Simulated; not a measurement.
# K2Tb2S4, r2SCAN +U: a self-consistent calculation at fixed positions

Program: an electronic-structure code (development build), plane waves with its own PAW datasets. The cell is a slab in vacuum. It was generated, and needn't be a real material.

## Input

Lengths are in Å, energies in eV and positions fractional. Keys for the starting density, mixing and convergence are left out.

```yaml
crystal:
  lattice:
    - [8.389611, 0.0, 0.0]
    - [-0.007516, 3.96268, 0.0]
    - [0.0, 0.0, 20.26044711]
  atoms:
    - { symbol: K, position: [0.888441, 0.258168, 0.43386561], spin: 0.0 }
    - { symbol: K, position: [0.664719, 0.771649, 0.56721891], spin: 0.0 }
    - { symbol: Tb, position: [0.39685, 0.267477, 0.4292602], spin: 6.0 }
    - { symbol: Tb, position: [0.171758, 0.803695, 0.57733173], spin: -6.0 }
    - { symbol: S, position: [0.603029, 0.758356, 0.41953665], spin: 0.0 }
    - { symbol: S, position: [0.380868, 0.27324, 0.55577997], spin: 0.0 }
    - { symbol: S, position: [0.166778, 0.80356, 0.44414203], spin: 0.0 }
    - { symbol: S, position: [0.959858, 0.302096, 0.58046336], spin: 0.0 }
kpoints:
  mp_grid: { grid: [2, 5, 1], shift: [0.0, 0.0, 0.0] }
magnetization:
  spin_polarized: true
scf:
  occupations: { method: fermi_dirac, width: 0.0146 }
hamiltonian:
  pseudopotentials: { kind: paw }
  xc: r2scan
  hubbard:
    projectors: all-electron-ortho-atomic
    sites: [{ species: Tb, l: f, u_eff: 5.2 }]
efield:
  axis: 3
  dipole_correction: true
  amplitude: 0.096
basis:
  ecutwfc: 500
```

## Result

- Free energy: -26636.3678 eV per cell, -3329.5460 eV per atom (its zero depends on the PAW datasets)
- Energy extrapolated to zero smearing: -26636.3678 eV per cell
- Valence electrons: 80
- k-points at the start of the run: 6
- Spin: collinear
- Total spin moment of the cell: about 0.0 μB

Electrons near each atom are the smooth valence density's integral over a sphere (radii in Å: K 1.40, Tb 1.40, S 1.32). The spheres may overlap, only waves up to 11 Å⁻¹ are summed, and the values aren't ionic charges. The spin moments are the program's own, from other spheres that don't overlap.

| Atom | Electrons | Spin moment, μB |
|---|---|---|
| K 1 | 7.88 | 0.00 |
| K 2 | 7.86 | 0.00 |
| Tb 3 | 16.73 | 5.99 |
| Tb 4 | 16.71 | -5.99 |
| S 5 | 5.43 | -0.03 |
| S 6 | 5.52 | 0.01 |
| S 7 | 5.43 | 0.00 |
| S 8 | 5.41 | 0.03 |

Long-wave Fourier components of the smooth valence density, as the integral over the cell of the density times exp(-iG·r), in electrons:

| h k l | d, Å | Re | Im |
|---|---|---|---|
| 0 0 1 | 20.260 | -71.1 | 0.70 |
| 0 0 2 | 10.130 | 47.5 | -0.91 |
| 1 0 0 | 8.390 | -3.86 | -17.3 |
| 1 0 1 | 7.751 | 6.09 | 23.5 |
| 1 0 -1 | 7.751 | 1.21 | 7.56 |
| 0 0 3 | 6.753 | -16.6 | 0.39 |
| 1 0 2 | 6.461 | -6.93 | -23.9 |
| 1 0 -2 | 6.461 | 0.90 | 2.43 |
| 1 0 3 | 5.261 | 5.91 | 18.1 |
| 1 0 -3 | 5.261 | -1.91 | -9.87 |
| 0 0 4 | 5.065 | -12.7 | 0.74 |
| 1 0 4 | 4.336 | -3.22 | -8.28 |
| 1 0 -4 | 4.336 | 1.81 | 13.3 |
| 2 0 0 | 4.195 | -2.80 | 1.01 |

This state isn't known to be the ground state. An open f shell has many self-consistent states, and a run often ends in a higher one.
